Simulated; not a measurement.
# PtCdC6N6, r2SCAN: a self-consistent calculation at fixed positions

Program: an electronic-structure code (development build), plane waves with its own PAW datasets. The cell matches entry 4100924 of the Crystallography Open Database, at 1.000 times its volume per atom.

## Input

Lengths are in Å, energies in eV and positions fractional. Keys for the starting density, mixing and convergence are left out.

```yaml
crystal:
  lattice:
    - [0.0, 5.47105, 5.47105]
    - [5.47105, 0.0, 5.47105]
    - [5.47105, 5.47105, 0.0]
  atoms:
    - { symbol: Pt, position: [0.0, 0.0, 0.0] }
    - { symbol: Cd, position: [0.5, 0.5, 0.5] }
    - { symbol: C, position: [0.8144, 0.1856, 0.1856] }
    - { symbol: C, position: [0.1856, 0.8144, 0.1856] }
    - { symbol: C, position: [0.1856, 0.8144, 0.8144] }
    - { symbol: C, position: [0.8144, 0.1856, 0.8144] }
    - { symbol: C, position: [0.1856, 0.1856, 0.8144] }
    - { symbol: C, position: [0.8144, 0.8144, 0.1856] }
    - { symbol: "N", position: [0.7143, 0.2857, 0.2857] }
    - { symbol: "N", position: [0.2857, 0.7143, 0.2857] }
    - { symbol: "N", position: [0.2857, 0.7143, 0.7143] }
    - { symbol: "N", position: [0.7143, 0.2857, 0.7143] }
    - { symbol: "N", position: [0.2857, 0.2857, 0.7143] }
    - { symbol: "N", position: [0.7143, 0.7143, 0.2857] }
kpoints:
  mp_grid: { grid: [3, 3, 3], shift: [0.0, 0.0, 0.0] }
magnetization:
  spin_polarized: false
scf:
  occupations: { method: fermi_dirac, width: 0.0156 }
  lower_state_search: "off"
hamiltonian:
  pseudopotentials: { kind: paw }
  xc: r2scan
basis:
  ecutwfc: 500
```

## Result

- Free energy: -24618.0738 eV per cell, -1758.4338 eV per atom (its zero depends on the PAW datasets)
- Energy extrapolated to zero smearing: -24618.0738 eV per cell
- Valence electrons: 92
- k-points at the start of the run: 4
- Spin: not polarised

Electrons near each atom are the smooth valence density's integral over a sphere (radii in Å: Pt 1.40, Cd 1.40, C 1.06, N 1.02). The spheres may overlap, only waves up to 11 Å⁻¹ are summed, and the values aren't ionic charges.

| Atom | Electrons |
|---|---|
| Pt 1 | 17.72 |
| Cd 2 | 18.58 |
| C 3 | 4.93 |
| C 4 | 4.93 |
| C 5 | 4.93 |
| C 6 | 4.93 |
| C 7 | 4.93 |
| C 8 | 4.93 |
| N 9 | 5.49 |
| N 10 | 5.49 |
| N 11 | 5.49 |
| N 12 | 5.49 |
| N 13 | 5.49 |
| N 14 | 5.49 |

Long-wave Fourier components of the smooth valence density, as its integral over the cell times exp(-iG·r), in electrons:

| h k l | d, Å | Re | Im |
|---|---|---|---|
| 0 0 1 | 6.317 | -0.20 | 0.00 |
| 0 1 0 | 6.317 | -0.20 | 0.00 |
| 1 0 0 | 6.317 | -0.20 | 0.00 |
| 1 1 1 | 6.317 | -0.20 | 0.00 |
| 0 1 1 | 5.471 | 50.9 | 0.00 |
| 1 0 1 | 5.471 | 50.9 | 0.00 |
| 1 1 0 | 5.471 | 50.9 | 0.00 |
| 0 1 -1 | 3.869 | 19.8 | 0.00 |
| 1 0 -1 | 3.869 | 19.8 | 0.00 |
| 1 1 2 | 3.869 | 19.8 | 0.00 |
| 1 2 1 | 3.869 | 19.8 | 0.00 |
| 1 -1 0 | 3.869 | 19.8 | 0.00 |
| 2 1 1 | 3.869 | 19.8 | 0.00 |
| 0 1 2 | 3.299 | -2.02 | 0.00 |

This state isn't known to be the ground state.
